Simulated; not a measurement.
# Ag2Ti4S8, r2SCAN: a self-consistent calculation at fixed positions

Program: an electronic-structure code (development build), plane waves with its own PAW datasets. The cell is a known structure type with other elements put in, at an estimated volume. It was generated, and needn't be a real material.

## Input

Lengths are in Å, energies in eV and positions fractional. Keys for the starting density, mixing and convergence are left out.

```yaml
crystal:
  lattice:
    - [0.0, 5.13691, 5.13691]
    - [5.13691, 0.0, 5.13691]
    - [5.13691, 5.13691, 0.0]
  atoms:
    - { symbol: Ag, position: [0.125, 0.125, 0.125] }
    - { symbol: Ag, position: [0.875, 0.875, 0.875] }
    - { symbol: Ti, position: [0.5, 0.5, 0.5] }
    - { symbol: Ti, position: [0.0, 0.5, 0.5] }
    - { symbol: Ti, position: [0.5, 0.5, 0.0] }
    - { symbol: Ti, position: [0.5, 0.0, 0.5] }
    - { symbol: S, position: [0.25525, 0.25525, 0.25525] }
    - { symbol: S, position: [0.26575, 0.74475, 0.74475] }
    - { symbol: S, position: [0.25525, 0.25525, 0.73425] }
    - { symbol: S, position: [0.74475, 0.26575, 0.74475] }
    - { symbol: S, position: [0.73425, 0.25525, 0.25525] }
    - { symbol: S, position: [0.74475, 0.74475, 0.74475] }
    - { symbol: S, position: [0.25525, 0.73425, 0.25525] }
    - { symbol: S, position: [0.74475, 0.74475, 0.26575] }
kpoints:
  mp_grid: { grid: [3, 3, 3], shift: [0.0, 0.0, 0.0] }
magnetization:
  spin_polarized: false
scf:
  occupations: { method: methfessel_paxton, width: 0.0552 }
  lower_state_search: "off"
hamiltonian:
  pseudopotentials: { kind: paw }
  xc: r2scan
basis:
  ecutwfc: 500
```

## Result

- Free energy: -32488.6996 eV per cell, -2320.6214 eV per atom (its zero depends on the PAW datasets)
- Energy extrapolated to zero smearing: -32488.7006 eV per cell
- Valence electrons: 134
- k-points at the start of the run: 4
- Spin: not polarised

Electrons near each atom are the smooth valence density's integral over a sphere (radii in Å: Ag 1.40, Ti 1.40, S 1.32). The spheres may overlap, only waves up to 11 Å⁻¹ are summed, and the values aren't ionic charges.

| Atom | Electrons |
|---|---|
| Ag 1 | 18.43 |
| Ag 2 | 18.43 |
| Ti 3 | 10.77 |
| Ti 4 | 10.77 |
| Ti 5 | 10.77 |
| Ti 6 | 10.77 |
| S 7 | 5.50 |
| S 8 | 5.50 |
| S 9 | 5.50 |
| S 10 | 5.50 |
| S 11 | 5.50 |
| S 12 | 5.50 |
| S 13 | 5.50 |
| S 14 | 5.50 |

Long-wave Fourier components of the smooth valence density, as its integral over the cell times exp(-iG·r), in electrons:

| h k l | d, Å | Re | Im |
|---|---|---|---|
| 0 0 1 | 5.932 | 1.56 | 0.00 |
| 0 1 0 | 5.932 | 1.56 | 0.00 |
| 1 0 0 | 5.932 | 1.56 | 0.00 |
| 1 1 1 | 5.932 | -1.56 | 0.00 |
| 0 1 -1 | 3.632 | 28.4 | 0.00 |
| 1 0 -1 | 3.632 | 28.4 | 0.00 |
| 1 1 2 | 3.632 | -28.4 | 0.00 |
| 1 2 1 | 3.632 | -28.4 | 0.00 |
| 1 -1 0 | 3.632 | 28.4 | 0.00 |
| 2 1 1 | 3.632 | -28.4 | 0.00 |
| 0 1 2 | 3.098 | -32.5 | 0.00 |
| 0 2 1 | 3.098 | -32.5 | 0.00 |
| 1 0 2 | 3.098 | -32.5 | 0.00 |
| 1 1 -1 | 3.098 | 32.5 | 0.00 |

This state isn't known to be the ground state.
